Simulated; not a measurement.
# Se8Pr6, r2SCAN: a self-consistent calculation at fixed positions

Program: an electronic-structure code (development build), plane waves with its own PAW datasets. The cell is strained, with displaced atoms. It was generated, and needn't be a real material.

## Input

Lengths are in Å, energies in eV and positions fractional. Keys for the starting density, mixing and convergence are left out.

```yaml
crystal:
  lattice:
    - [-4.399744, 4.388545, 4.420403]
    - [4.375903, -4.39362, 4.401636]
    - [4.405594, 4.39947, -4.425478]
  atoms:
    - { symbol: Se, position: [0.186229, 0.172146, 0.200073] }
    - { symbol: Se, position: [0.845304, 0.475651, 0.996587] }
    - { symbol: Se, position: [0.518353, 0.005157, 0.325848] }
    - { symbol: Se, position: [0.989366, 0.80071, 0.452142] }
    - { symbol: Se, position: [0.352383, 0.48092, 0.013232] }
    - { symbol: Se, position: [0.673585, 0.6618, 0.673452] }
    - { symbol: Se, position: [0.998433, 0.317249, 0.495469] }
    - { symbol: Se, position: [0.512977, 0.01897, 0.845109] }
    - { symbol: Pr, position: [0.267561, 0.612068, 0.409693] }
    - { symbol: Pr, position: [0.390325, 0.292562, 0.639855] }
    - { symbol: Pr, position: [0.748154, 0.870715, 0.116586] }
    - { symbol: Pr, position: [0.133925, 0.774877, 0.897211] }
    - { symbol: Pr, position: [0.628218, 0.370656, 0.255958] }
    - { symbol: Pr, position: [0.867241, 0.118864, 0.721905] }
kpoints:
  mp_grid: { grid: [3, 3, 3], shift: [0.0, 0.0, 0.5] }
magnetization:
  spin_polarized: false
scf:
  occupations: { method: fermi_dirac }
  lower_state_search: standard
hamiltonian:
  pseudopotentials: { kind: paw }
  xc: r2scan
basis:
  ecutwfc: 500
```

## Result

- Free energy: -85537.9022 eV per cell, -6109.8502 eV per atom (its zero depends on the PAW datasets)
- Energy extrapolated to zero smearing: -85536.9021 eV per cell
- Valence electrons: 206
- k-points at the start of the run: 14
- Spin: not polarised

Electrons near each atom are the smooth valence density's integral over a sphere (radii in Å: Se 1.40, Pr 1.40). The spheres may overlap, only waves up to 11 Å⁻¹ are summed, and the values aren't ionic charges.

| Atom | Electrons |
|---|---|
| Se 1 | 15.28 |
| Se 2 | 15.20 |
| Se 3 | 15.26 |
| Se 4 | 15.19 |
| Se 5 | 15.20 |
| Se 6 | 15.30 |
| Se 7 | 15.29 |
| Se 8 | 15.20 |
| Pr 9 | 10.42 |
| Pr 10 | 10.47 |
| Pr 11 | 10.43 |
| Pr 12 | 10.38 |
| Pr 13 | 10.45 |
| Pr 14 | 10.41 |

Long-wave Fourier components of the smooth valence density, as the integral over the cell of the density times exp(-iG·r), in electrons:

| h k l | d, Å | Re | Im |
|---|---|---|---|
| 1 0 -1 | 6.241 | -1.49 | 3.56 |
| 0 1 -1 | 6.230 | 2.86 | 3.30 |
| 1 0 0 | 6.223 | -4.05 | 4.74 |
| 0 0 1 | 6.216 | -1.72 | -5.91 |
| 1 -1 0 | 6.208 | 2.46 | -0.29 |
| 0 1 0 | 6.207 | -3.51 | -6.18 |
| 1 1 -1 | 4.411 | -3.59 | -3.70 |
| 1 -1 1 | 4.394 | -5.30 | -7.40 |
| 1 -1 -1 | 4.391 | -0.21 | -4.50 |
| 1 1 -2 | 3.605 | 28.2 | 6.43 |
| 2 0 -1 | 3.601 | -16.9 | 4.94 |
| 1 0 -2 | 3.597 | 22.0 | -6.69 |
| 0 1 -2 | 3.596 | -23.6 | -3.70 |
| 2 -1 -1 | 3.592 | 20.7 | -2.34 |

This state isn't known to be the ground state. Spin polarisation was switched off, and a magnetic state may lie much lower.
